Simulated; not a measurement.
# S8Pd8, a composed functional: a self-consistent calculation at fixed positions

Program: an electronic-structure code (development build), plane waves with its own PAW datasets. The cell is a slab in vacuum. It was generated, and needn't be a real material.

## Input

Lengths are in Å, energies in eV and positions fractional. Keys for the starting density, mixing and convergence are left out.

```yaml
crystal:
  lattice:
    - [10.975565, 0.0, 0.0]
    - [0.673459, -3.82389, 0.0]
    - [0.0, 0.0, 22.75966527]
  atoms:
    - { symbol: S, position: [0.237287, 0.371121, 0.37346771] }
    - { symbol: S, position: [0.792556, 0.620112, 0.44091434] }
    - { symbol: S, position: [0.336915, 0.824522, 0.51310961] }
    - { symbol: S, position: [0.889597, 0.02973, 0.58241707] }
    - { symbol: S, position: [0.491946, 0.768553, 0.38727085] }
    - { symbol: S, position: [0.049678, 0.977377, 0.45172555] }
    - { symbol: S, position: [0.593829, 0.207454, 0.52062364] }
    - { symbol: S, position: [0.154437, 0.416718, 0.59206695] }
    - { symbol: Pd, position: [0.871828, 0.049657, 0.3777092], spin: 1.0 }
    - { symbol: Pd, position: [0.420938, 0.284391, 0.44884728], spin: -1.0 }
    - { symbol: Pd, position: [0.967623, 0.531868, 0.51785745], spin: 1.0 }
    - { symbol: Pd, position: [0.51873, 0.742502, 0.5897912], spin: -1.0 }
    - { symbol: Pd, position: [0.646807, 0.166853, 0.41171351], spin: 1.0 }
    - { symbol: Pd, position: [0.194948, 0.397464, 0.48510031], spin: -1.0 }
    - { symbol: Pd, position: [0.747815, 0.617573, 0.55407948], spin: 1.0 }
    - { symbol: Pd, position: [0.29706, 0.845151, 0.62653229], spin: -1.0 }
kpoints:
  mp_grid: { grid: [2, 5, 1], shift: [0.0, 0.0, 0.0] }
magnetization:
  spin_polarized: true
scf:
  occupations: { method: fermi_dirac }
hamiltonian:
  pseudopotentials: { kind: paw }
  xc:
    exchange: { pbe: { weight: 1.0, kappa: 0.929, mu: 0.2412 } }
    correlation: { lyp: 1.0 }
efield:
  axis: 3
  dipole_correction: true
  amplitude: -0.028
basis:
  ecutwfc: 420
```

## Result

- Free energy: -63172.1275 eV per cell, -3948.2580 eV per atom (its zero depends on the PAW datasets)
- Energy extrapolated to zero smearing: -63171.9115 eV per cell
- Valence electrons: 192
- k-points at the start of the run: 6
- Spin: collinear
- Total spin moment of the cell: about -0.4 μB

Electrons near each atom are the smooth valence density's integral over a sphere (radii in Å: S 1.32, Pd 1.40). The spheres may overlap, only waves up to 11 Å⁻¹ are summed, and the values aren't ionic charges. The spin moments are the program's own, from other spheres that don't overlap.

| Atom | Electrons | Spin moment, μB |
|---|---|---|
| S 1 | 4.96 | -0.28 |
| S 2 | 5.26 | 0.00 |
| S 3 | 5.23 | 0.00 |
| S 4 | 5.17 | 0.00 |
| S 5 | 5.15 | -0.01 |
| S 6 | 5.16 | -0.01 |
| S 7 | 5.24 | 0.01 |
| S 8 | 5.14 | 0.00 |
| Pd 9 | 17.11 | -0.01 |
| Pd 10 | 17.36 | -0.01 |
| Pd 11 | 17.33 | 0.01 |
| Pd 12 | 17.15 | 0.00 |
| Pd 13 | 17.27 | 0.01 |
| Pd 14 | 17.36 | -0.01 |
| Pd 15 | 17.26 | 0.00 |
| Pd 16 | 17.06 | 0.00 |

Long-wave Fourier components of the smooth valence density, as its integral over the cell times exp(-iG·r), in electrons:

| h k l | d, Å | Re | Im |
|---|---|---|---|
| 0 0 1 | 22.760 | -166 | -3.45 |
| 0 0 2 | 11.380 | 103 | 4.54 |
| 1 0 0 | 10.809 | -11.7 | 3.08 |
| 1 0 1 | 9.764 | 23.0 | -8.58 |
| 1 0 -1 | 9.764 | -5.38 | 1.82 |
| 1 0 2 | 7.837 | -18.1 | 8.31 |
| 1 0 -2 | 7.837 | 16.4 | -2.62 |
| 0 0 3 | 7.587 | -31.1 | -2.72 |
| 1 0 3 | 6.210 | -4.57 | 2.04 |
| 1 0 -3 | 6.210 | -14.9 | 0.54 |
| 0 0 4 | 5.690 | -18.6 | -0.53 |
| 2 0 0 | 5.405 | -8.76 | 13.8 |
| 2 0 1 | 5.258 | 6.85 | -12.5 |
| 2 0 -1 | 5.258 | 4.07 | -5.81 |

This state isn't known to be the ground state.
